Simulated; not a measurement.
# Zn4P6I, r2SCAN: a self-consistent calculation at fixed positions

Program: an electronic-structure code (development build), plane waves with its own PAW datasets. The cell is a crystal's, with a point defect. It was generated, and needn't be a real material.

## Input

Lengths are in Å, energies in eV and positions fractional. Keys for the starting density, mixing and convergence are left out.

```yaml
crystal:
  lattice:
    - [4.019484, 4.653304, 0.148465]
    - [3.882569, -4.532393, -0.340769]
    - [1.399161, -0.369432, -7.009409]
  atoms:
    - { symbol: Zn, position: [0.101165, 0.862089, 0.96518] }
    - { symbol: Zn, position: [0.895109, 0.150934, 0.498014] }
    - { symbol: Zn, position: [0.654243, 0.33618, 0.95821] }
    - { symbol: Zn, position: [0.389089, 0.638966, 0.41608] }
    - { symbol: P, position: [0.208075, 0.099581, 0.67379] }
    - { symbol: P, position: [0.113068, 0.177208, 0.191126] }
    - { symbol: P, position: [0.034202, 0.424746, 0.971333] }
    - { symbol: P, position: [0.457382, 0.039639, 0.466683] }
    - { symbol: P, position: [0.421565, 0.356926, 0.225645] }
    - { symbol: P, position: [0.329473, 0.419028, 0.725108] }
    - { symbol: I, position: [0.613811, 0.858814, 0.941773] }
kpoints:
  mp_grid: { grid: [3, 3, 3], shift: [0.5, 0.0, 0.5] }
magnetization:
  spin_polarized: false
scf:
  occupations: { method: fermi_dirac }
  lower_state_search: "off"
hamiltonian:
  pseudopotentials: { kind: paw }
  xc: r2scan
total_charge: -1
basis:
  ecutwfc: 500
```

## Result

- Free energy: -25378.1279 eV per cell, -2307.1025 eV per atom (its zero depends on the PAW datasets)
- Energy extrapolated to zero smearing: -25378.0680 eV per cell
- Valence electrons: 96
- k-points at the start of the run: 14
- Spin: not polarised

Electrons near each atom are the smooth valence density's integral over a sphere (radii in Å: Zn 1.40, P 1.39, I 1.40). The spheres may overlap, only waves up to 11 Å⁻¹ are summed, and the values aren't ionic charges.

| Atom | Electrons |
|---|---|
| Zn 1 | 11.25 |
| Zn 2 | 11.17 |
| Zn 3 | 11.31 |
| Zn 4 | 11.32 |
| P 5 | 5.09 |
| P 6 | 5.05 |
| P 7 | 4.84 |
| P 8 | 4.66 |
| P 9 | 4.88 |
| P 10 | 4.81 |
| I 11 | 15.17 |

Long-wave Fourier components of the smooth valence density, as its integral over the cell times exp(-iG·r), in electrons:

| h k l | d, Å | Re | Im |
|---|---|---|---|
| 0 0 1 | 6.942 | 14.6 | 4.70 |
| 1 0 0 | 6.049 | -9.51 | -1.55 |
| 0 1 0 | 5.744 | 9.24 | -3.36 |
| 0 1 1 | 5.046 | 1.03 | 15.1 |
| 1 0 1 | 4.810 | -6.89 | 12.4 |
| 1 -1 0 | 4.570 | 2.35 | 14.3 |
| 1 0 -1 | 4.346 | 3.13 | 9.17 |
| 1 -1 -1 | 4.026 | -6.52 | -18.9 |
| 0 1 -1 | 3.989 | 3.68 | 3.75 |
| 1 1 0 | 3.852 | 18.7 | -4.28 |
| 1 1 1 | 3.740 | -10.7 | -0.71 |
| 1 -1 1 | 3.638 | 1.99 | -21.2 |
| 0 0 2 | 3.471 | 34.8 | 20.9 |
| 0 1 2 | 3.338 | -2.94 | 4.51 |

This state isn't known to be the ground state.
